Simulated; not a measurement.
# Sn4Sc2Pd4Mg2Ni4, r2SCAN +U: a self-consistent calculation at fixed positions

Program: an electronic-structure code (development build), plane waves with its own PAW datasets. The cell is a stack of two films. It was generated, and needn't be a real material.

## Input

Lengths are in Å, energies in eV and positions fractional. Keys for the starting density, mixing and convergence are left out.

```yaml
crystal:
  lattice:
    - [4.587916, -0.090312, 0.087601]
    - [-2.215745, -3.773983, -0.029522]
    - [0.287746, -0.054157, 14.70776]
  atoms:
    - { symbol: Sn, position: [0.780197, 0.448763, 0.033832] }
    - { symbol: Sn, position: [0.464643, 0.819262, 0.31039] }
    - { symbol: Sc, position: [0.102446, 0.116451, 0.167271] }
    - { symbol: Sc, position: [0.745895, 0.474794, 0.445598] }
    - { symbol: Pd, position: [0.75952, 0.471426, 0.239241] }
    - { symbol: Pd, position: [0.421362, 0.764902, 0.508037] }
    - { symbol: Pd, position: [0.431885, 0.803906, 0.098053] }
    - { symbol: Pd, position: [0.096974, 0.121406, 0.370559] }
    - { symbol: Mg, position: [0.836496, 0.275854, 0.747236] }
    - { symbol: Mg, position: [0.174853, 0.934491, 0.969845] }
    - { symbol: Sn, position: [0.165077, 0.926372, 0.633174] }
    - { symbol: Sn, position: [0.494405, 0.596272, 0.858991] }
    - { symbol: Ni, position: [0.501131, 0.582919, 0.68906] }
    - { symbol: Ni, position: [0.824767, 0.254817, 0.911856] }
    - { symbol: Ni, position: [0.834226, 0.245237, 0.572585] }
    - { symbol: Ni, position: [0.140339, 0.89011, 0.799058] }
kpoints:
  mp_grid: { grid: [5, 5, 2], shift: [0.5, 0.5, 0.5] }
magnetization:
  spin_polarized: false
scf:
  occupations: { method: fermi_dirac }
  lower_state_search: "off"
hamiltonian:
  pseudopotentials: { kind: paw }
  xc: r2scan
  hubbard:
    projectors: all-electron-ortho-atomic
    sites:
      - { species: Ni, l: d, u_eff: 2.2 }
      - { species: Pd, l: d, u_eff: 3.32 }
basis:
  ecutwfc: 500
```

## Result

- Free energy: -83607.8402 eV per cell, -5225.4900 eV per atom (its zero depends on the PAW datasets)
- Energy extrapolated to zero smearing: -83607.7329 eV per cell
- Valence electrons: 242
- k-points at the start of the run: 25
- Spin: not polarised

Electrons near each atom are the smooth valence density's integral over a sphere (radii in Å: Sn 1.40, Sc 1.40, Pd 1.40, Mg 1.40, Ni 1.38). The spheres may overlap, only waves up to 11 Å⁻¹ are summed, and the values aren't ionic charges.

| Atom | Electrons |
|---|---|
| Sn 1 | 13.00 |
| Sn 2 | 12.38 |
| Sc 3 | 9.52 |
| Sc 4 | 9.70 |
| Pd 5 | 17.49 |
| Pd 6 | 17.71 |
| Pd 7 | 17.56 |
| Pd 8 | 17.47 |
| Mg 9 | 9.26 |
| Mg 10 | 9.63 |
| Sn 11 | 12.51 |
| Sn 12 | 12.42 |
| Ni 13 | 17.68 |
| Ni 14 | 18.33 |
| Ni 15 | 17.96 |
| Ni 16 | 17.79 |

Eigenvalues of the Hubbard occupation matrices (for one spin):

- Pd 5 4d: 0.94 0.94 0.95 0.96 0.96
- Pd 6 4d: 0.93 0.95 0.95 0.96 0.97
- Pd 7 4d: 0.93 0.94 0.95 0.96 0.97
- Pd 8 4d: 0.94 0.94 0.96 0.96 0.96
- Ni 13 3d: 0.88 0.90 0.92 0.93 0.93
- Ni 14 3d: 0.88 0.91 0.92 0.93 0.95
- Ni 15 3d: 0.88 0.90 0.92 0.92 0.93
- Ni 16 3d: 0.90 0.91 0.92 0.93 0.93

Long-wave Fourier components of the smooth valence density, as its integral over the cell times exp(-iG·r), in electrons:

| h k l | d, Å | Re | Im |
|---|---|---|---|
| 0 0 1 | 14.699 | -3.80 | 14.8 |
| 0 0 2 | 7.350 | -2.99 | 0.93 |
| 0 0 3 | 4.900 | -0.78 | 6.87 |
| 1 0 0 | 4.000 | -2.73 | 10.2 |
| 1 0 1 | 3.896 | 7.13 | 7.66 |
| 1 -1 0 | 3.861 | -22.9 | 0.32 |
| 1 0 -1 | 3.824 | 1.22 | -0.24 |
| 0 1 0 | 3.817 | 0.40 | 6.49 |
| 1 -1 1 | 3.762 | -8.89 | -18.5 |
| 1 -1 -1 | 3.708 | -6.22 | -13.6 |
| 0 1 1 | 3.700 | -3.75 | -0.94 |
| 0 1 -1 | 3.689 | -0.62 | 1.64 |
| 0 0 4 | 3.675 | -4.78 | -9.75 |
| 1 0 2 | 3.569 | -0.08 | 22.1 |

This state isn't known to be the ground state.
